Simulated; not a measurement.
# Rb2TiF6, PBE +U: a self-consistent calculation at fixed positions

Program: an electronic-structure code (development build), plane waves with its own PAW datasets. The cell is a known structure type with other elements put in, then strained and with its atoms displaced. It was generated, and needn't be a real material.

## Input

Lengths are in Å, energies in eV and positions fractional. Keys for the starting density, mixing and convergence are left out.

```yaml
crystal:
  lattice:
    - [2.999935, 5.178622, 0.007737]
    - [-3.028017, 5.194836, -0.019727]
    - [0.022332, -0.005629, 4.888539]
  atoms:
    - { symbol: Rb, position: [0.323917, 0.380003, 0.690316] }
    - { symbol: Rb, position: [0.679699, 0.705519, 0.291532] }
    - { symbol: Ti, position: [0.979661, 0.984223, 0.029541] }
    - { symbol: F, position: [0.147212, 0.192702, 0.250867] }
    - { symbol: F, position: [0.700119, 0.118939, 0.210217] }
    - { symbol: F, position: [0.166226, 0.696674, 0.222346] }
    - { symbol: F, position: [0.267833, 0.875699, 0.774065] }
    - { symbol: F, position: [0.798344, 0.85014, 0.821142] }
    - { symbol: F, position: [0.802189, 0.302155, 0.75127] }
kpoints:
  mp_grid: { grid: [4, 4, 4], shift: [0.5, 0.5, 0.5] }
magnetization:
  spin_polarized: true
  magnetic_field: 10.95
scf:
  occupations: { method: fermi_dirac }
hamiltonian:
  pseudopotentials: { kind: paw }
  xc: pbe
  hubbard: { projectors: atomic, sites: [{ species: Ti, l: d, u_eff: 6.23 }] }
basis:
  ecutwfc: 420
```

## Result

- Free energy: -13888.9671 eV per cell, -1543.2186 eV per atom (its zero depends on the PAW datasets)
- Energy extrapolated to zero smearing: -13888.9671 eV per cell
- Valence electrons: 72
- k-points at the start of the run: 32
- Spin: collinear, with every site's spin moment under 0.01 μB

Electrons near each atom are the smooth valence density's integral over a sphere (radii in Å: Rb 1.40, Ti 1.40, F 0.96). The spheres may overlap, only waves up to 11 Å⁻¹ are summed, and the values aren't ionic charges.

| Atom | Electrons |
|---|---|
| Rb 1 | 7.47 |
| Rb 2 | 7.48 |
| Ti 3 | 12.15 |
| F 4 | 6.66 |
| F 5 | 6.81 |
| F 6 | 6.75 |
| F 7 | 6.70 |
| F 8 | 6.72 |
| F 9 | 6.67 |

Eigenvalues of the Hubbard occupation matrices (spin up; spin down):

- Ti 3 3d: 0.18 0.23 0.27 0.41 0.47; 0.18 0.23 0.27 0.41 0.47

Long-wave Fourier components of the smooth valence density, as its integral over the cell times exp(-iG·r), in electrons:

| h k l | d, Å | Re | Im |
|---|---|---|---|
| 0 1 0 | 5.224 | 14.1 | 1.97 |
| 1 0 0 | 5.200 | 12.2 | 2.51 |
| 1 1 0 | 5.187 | 11.1 | 5.39 |
| 0 0 1 | 4.888 | 11.5 | -2.17 |
| 0 1 -1 | 3.586 | 11.0 | 6.04 |
| 1 0 1 | 3.574 | 9.26 | 0.25 |
| 1 1 -1 | 3.561 | 8.24 | 1.14 |
| 1 1 1 | 3.553 | 10.5 | 7.50 |
| 0 1 1 | 3.553 | 13.5 | 0.96 |
| 1 0 -1 | 3.550 | 10.2 | 6.97 |
| 1 -1 0 | 3.014 | 5.62 | 3.84 |
| 1 2 0 | 3.006 | 3.69 | -0.64 |
| 2 1 0 | 2.992 | 3.62 | -2.36 |
| 0 2 0 | 2.612 | -9.46 | 4.32 |

This state isn't known to be the ground state.
